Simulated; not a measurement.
# I4Cu2Hg, a composed functional: a self-consistent calculation at fixed positions

Program: an electronic-structure code (development build), plane waves with its own PAW datasets. The cell is a crystal's, with a point defect. It was generated, and needn't be a real material.

## Input

Lengths are in Å, energies in eV and positions fractional. Keys for the starting density, mixing and convergence are left out.

```yaml
crystal:
  lattice:
    - [6.156121, 0.000703, -0.000257]
    - [0.000703, 6.157478, 0.000505]
    - [-0.000259, 0.00051, 6.21381]
  atoms:
    - { symbol: I, position: [0.002525, 0.959752, 0.963921] }
    - { symbol: Cu, position: [0.966048, 0.494804, 0.501214] }
    - { symbol: Cu, position: [0.433825, 0.014891, 0.451327] }
    - { symbol: I, position: [0.227063, 0.226838, 0.298837] }
    - { symbol: I, position: [0.272082, 0.722624, 0.701129] }
    - { symbol: I, position: [0.746773, 0.753642, 0.304531] }
    - { symbol: Hg, position: [0.743552, 0.253217, 0.701977] }
kpoints:
  mp_grid: { grid: [2, 2, 2], shift: [0, 0, 0] }
magnetization:
  spin_polarized: false
scf:
  occupations: { method: fermi_dirac }
hamiltonian:
  pseudopotentials: { kind: paw }
  xc:
    exchange: pbe
    correlation: pbe
    exx: [{ coeff: 0.239, omega: 0.717 }, { coeff: 0.039 }]
basis:
  ecutwfc: 420
```

## Result

The hybrid ran on the mesh above. Its free energy and density were then corrected to a 3×3×3 mesh, by adding the change that a PBE run showed between the two meshes.

- Free energy: -57129.1328 eV per cell, -8161.3047 eV per atom (its zero depends on the PAW datasets)
- Valence electrons: 126
- k-points at the start of the run: 8
- Spin: not polarised

Electrons near each atom are the smooth valence density's integral over a sphere (radii in Å: I 1.40, Cu 1.40, Hg 1.40). The spheres may overlap, only waves up to 11 Å⁻¹ are summed, and the values aren't ionic charges.

| Atom | Electrons |
|---|---|
| I 1 | 15.13 |
| Cu 2 | 18.68 |
| Cu 3 | 19.03 |
| I 4 | 15.49 |
| I 5 | 15.14 |
| I 6 | 15.18 |
| Hg 7 | 18.61 |

Long-wave Fourier components of the smooth valence density, as the integral over the cell of the density times exp(-iG·r), in electrons:

| h k l | d, Å | Re | Im |
|---|---|---|---|
| 0 0 1 | 6.214 | -39.4 | 1.05 |
| 0 1 0 | 6.157 | 13.7 | -1.56 |
| 1 0 0 | 6.156 | 14.9 | -0.43 |
| 0 1 1 | 4.374 | 14.8 | -1.15 |
| 1 0 -1 | 4.373 | 16.0 | -2.47 |
| 0 1 -1 | 4.373 | 11.4 | 12.4 |
| 1 0 1 | 4.373 | 6.13 | 5.14 |
| 1 1 0 | 4.354 | -16.0 | -9.21 |
| 1 -1 0 | 4.353 | -20.2 | -11.0 |
| 1 1 1 | 3.566 | 33.8 | 64.7 |
| 1 1 -1 | 3.566 | 45.4 | -40.8 |
| 1 -1 -1 | 3.566 | 43.1 | 45.5 |
| 1 -1 1 | 3.565 | 35.6 | -33.1 |
| 0 0 2 | 3.107 | 0.75 | 12.2 |

This state isn't known to be the ground state.
